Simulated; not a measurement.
# Tb3Mn3SiGa2, PBE: a self-consistent calculation at fixed positions

Program: an electronic-structure code (development build), plane waves with its own PAW datasets. The cell is strained, with displaced atoms. It was generated, and needn't be a real material.

## Input

Lengths are in Å, energies in eV and positions fractional. Keys for the starting density, mixing and convergence are left out.

```yaml
crystal:
  lattice:
    - [6.958256, 0.027095, -0.240745]
    - [-3.455663, 6.035381, 0.061595]
    - [-0.147202, -0.041499, 4.249865]
  atoms:
    - { symbol: Tb, position: [0.554584, 0.054278, 0.592419] }
    - { symbol: Tb, position: [0.462322, 0.425188, 0.494294] }
    - { symbol: Tb, position: [0.0663, 0.608784, 0.462856] }
    - { symbol: Mn, position: [0.226034, 0.994466, 0.978462] }
    - { symbol: Mn, position: [0.765918, 0.755997, 0.018313] }
    - { symbol: Mn, position: [0.013017, 0.275893, 0.993209] }
    - { symbol: Si, position: [0.980594, 0.962376, 0.50106] }
    - { symbol: Ga, position: [0.330836, 0.657397, 0.910272] }
    - { symbol: Ga, position: [0.718408, 0.354589, 0.008946] }
kpoints:
  mp_grid: { grid: [3, 3, 4], shift: [0.5, 0.0, 0.0] }
magnetization:
  spin_polarized: false
scf:
  occupations: { method: fermi_dirac }
  lower_state_search: "off"
hamiltonian:
  pseudopotentials: { kind: paw }
  xc: pbe
basis:
  ecutwfc: 420
```

## Result

- Free energy: -49711.9597 eV per cell, -5523.5511 eV per atom (its zero depends on the PAW datasets)
- Energy extrapolated to zero smearing: -49710.7475 eV per cell
- Valence electrons: 132
- k-points at the start of the run: 19
- Spin: not polarised

Electrons near each atom are the smooth valence density's integral over a sphere (radii in Å: Tb 1.40, Mn 1.40, Si 1.40, Ga 1.40). The spheres may overlap, only waves up to 11 Å⁻¹ are summed, and the values aren't ionic charges.

| Atom | Electrons |
|---|---|
| Tb 1 | 17.07 |
| Tb 2 | 16.91 |
| Tb 3 | 17.07 |
| Mn 4 | 14.31 |
| Mn 5 | 14.30 |
| Mn 6 | 14.30 |
| Si 7 | 3.23 |
| Ga 8 | 12.34 |
| Ga 9 | 12.39 |

Long-wave Fourier components of the smooth valence density, as its integral over the cell times exp(-iG·r), in electrons:

| h k l | d, Å | Re | Im |
|---|---|---|---|
| 0 1 0 | 6.048 | -10.8 | -0.69 |
| 1 0 0 | 6.041 | -4.55 | -4.39 |
| 1 -1 0 | 6.006 | -12.5 | -7.72 |
| 0 0 1 | 4.242 | 13.9 | 10.0 |
| 1 0 -1 | 3.591 | 13.6 | 17.0 |
| 1 -1 -1 | 3.550 | 15.2 | 14.0 |
| 0 1 -1 | 3.504 | 7.82 | -7.57 |
| 1 1 0 | 3.497 | 2.14 | 4.50 |
| 1 -2 0 | 3.477 | -3.87 | -12.9 |
| 2 -1 0 | 3.473 | -2.75 | 11.9 |
| 0 1 1 | 3.442 | 9.69 | 8.97 |
| 1 -1 1 | 3.385 | 5.02 | -2.10 |
| 1 0 1 | 3.363 | 21.8 | -4.91 |
| 0 2 0 | 3.024 | 3.46 | -3.50 |

This state isn't known to be the ground state.
